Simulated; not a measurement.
# V6Si2, PBE: a self-consistent calculation at fixed positions

Program: an electronic-structure code (development build), plane waves with its own PAW datasets. The cell is disordered. It was generated, and needn't be a real material.

## Input

Lengths are in Å, energies in eV and positions fractional. Keys for the starting density, mixing and convergence are left out.

```yaml
crystal:
  lattice:
    - [4.288478, -0.228646, -0.195371]
    - [-0.081387, 5.576633, -0.456817]
    - [0.67703, 0.236274, 4.663967]
  atoms:
    - { symbol: V, position: [0.235772, 0.8845, 0.70749] }
    - { symbol: V, position: [0.351082, 0.619081, 0.252708] }
    - { symbol: V, position: [0.250394, 0.168311, 0.188428] }
    - { symbol: V, position: [0.751324, 0.943692, 0.385077] }
    - { symbol: V, position: [0.764806, 0.119577, 0.888366] }
    - { symbol: V, position: [0.696275, 0.632237, 0.773557] }
    - { symbol: Si, position: [0.216831, 0.332574, 0.713244] }
    - { symbol: Si, position: [0.84827, 0.484615, 0.18757] }
kpoints:
  mp_grid: { grid: [4, 3, 4], shift: [0.0, 0.5, 0.5] }
magnetization:
  spin_polarized: false
scf:
  occupations: { method: gaussian, width: 0.0152 }
  lower_state_search: "off"
hamiltonian:
  pseudopotentials: { kind: paw }
  xc: pbe
basis:
  ecutwfc: 420
```

## Result

- Free energy: -18744.2807 eV per cell, -2343.0351 eV per atom (its zero depends on the PAW datasets)
- Energy extrapolated to zero smearing: -18744.2803 eV per cell
- Valence electrons: 86
- k-points at the start of the run: 24
- Spin: not polarised

Electrons near each atom are the smooth valence density's integral over a sphere (radii in Å: V 1.40, Si 1.40). The spheres may overlap, only waves up to 11 Å⁻¹ are summed, and the values aren't ionic charges.

| Atom | Electrons |
|---|---|
| V 1 | 12.45 |
| V 2 | 12.62 |
| V 3 | 12.52 |
| V 4 | 12.41 |
| V 5 | 12.66 |
| V 6 | 12.47 |
| Si 7 | 3.66 |
| Si 8 | 3.91 |

Long-wave Fourier components of the smooth valence density, as its integral over the cell times exp(-iG·r), in electrons:

| h k l | d, Å | Re | Im |
|---|---|---|---|
| 0 1 0 | 5.582 | 12.7 | 7.16 |
| 0 0 1 | 4.696 | 3.17 | 0.23 |
| 1 0 0 | 4.271 | -5.87 | 1.05 |
| 0 1 -1 | 3.642 | 3.77 | -13.7 |
| 0 1 1 | 3.547 | -9.20 | -8.34 |
| 1 -1 0 | 3.497 | 7.88 | 9.49 |
| 1 0 1 | 3.318 | -12.5 | 4.45 |
| 1 1 0 | 3.297 | 4.83 | -3.26 |
| 1 0 -1 | 3.022 | 12.6 | -1.95 |
| 1 -1 1 | 2.939 | 12.1 | -8.35 |
| 0 2 0 | 2.791 | 3.74 | -16.5 |
| 1 1 1 | 2.773 | 12.3 | 2.59 |
| 1 -1 -1 | 2.687 | -13.9 | 5.06 |
| 1 1 -1 | 2.629 | -8.59 | -8.27 |

This state isn't known to be the ground state.
